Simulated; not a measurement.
# B2Ir3Er, a composed functional: a self-consistent calculation at fixed positions

Program: an electronic-structure code (development build), plane waves with its own PAW datasets. The cell matches entry 1510668 of the Crystallography Open Database, at 1.015 times its volume per atom.

## Input

Lengths are in Å, energies in eV and positions fractional. Keys for the starting density, mixing and convergence are left out.

```yaml
crystal:
  lattice:
    - [5.436523, 0.0, 0.0]
    - [2.718261, -4.713362, 0.0]
    - [0.06527, 0.0, -3.116095]
  atoms:
    - { symbol: B, position: [0.333, 0.334, 0.0] }
    - { symbol: B, position: [0.667, 0.666, 0.0] }
    - { symbol: Ir, position: [0.5, 0.5, 0.5] }
    - { symbol: Ir, position: [0.0, 0.5, 0.5] }
    - { symbol: Ir, position: [0.5, 0.0, 0.5] }
    - { symbol: Er, position: [0.0, 0.0, 0.0] }
kpoints:
  mp_grid: { grid: [4, 4, 6], shift: [0.0, 0.5, 0.0] }
magnetization:
  spin_polarized: false
scf:
  occupations: { method: fermi_dirac, width: 0.0144 }
  lower_state_search: standard
hamiltonian:
  pseudopotentials: { kind: paw }
  xc: { exchange: r2scan, correlation: pbe }
basis:
  ecutwfc: 500
```

## Result

- Free energy: -48251.6297 eV per cell, -8041.9383 eV per atom (its zero depends on the PAW datasets)
- Energy extrapolated to zero smearing: -48251.6193 eV per cell
- Valence electrons: 79
- k-points at the start of the run: 32
- Spin: not polarised

Electrons near each atom are the smooth valence density's integral over a sphere (radii in Å: B 1.15, Ir 1.40, Er 1.40). The spheres may overlap, only waves up to 11 Å⁻¹ are summed, and the values aren't ionic charges.

| Atom | Electrons |
|---|---|
| B 1 | 3.20 |
| B 2 | 3.20 |
| Ir 3 | 16.38 |
| Ir 4 | 16.38 |
| Ir 5 | 16.37 |
| Er 6 | 20.02 |

Long-wave Fourier components of the smooth valence density, as its integral over the cell times exp(-iG·r), in electrons:

| h k l | d, Å | Re | Im |
|---|---|---|---|
| 0 1 0 | 4.713 | 2.39 | 0.00 |
| 1 0 0 | 4.709 | 2.42 | 0.00 |
| 1 1 0 | 4.709 | 2.42 | 0.00 |
| 0 0 1 | 3.116 | -13.2 | 0.00 |
| 1 2 0 | 2.720 | 6.64 | 0.00 |
| 1 -1 0 | 2.720 | 6.64 | 0.00 |
| 2 1 0 | 2.718 | 6.62 | 0.00 |
| 1 0 1 | 2.621 | 20.7 | 0.00 |
| 1 1 1 | 2.621 | 20.7 | 0.00 |
| 0 1 1 | 2.599 | 20.5 | 0.00 |
| 0 1 -1 | 2.599 | 20.5 | 0.00 |
| 1 0 -1 | 2.577 | 20.4 | 0.00 |
| 1 1 -1 | 2.577 | 20.4 | 0.00 |
| 0 2 0 | 2.357 | 33.5 | 0.00 |

This state isn't known to be the ground state.
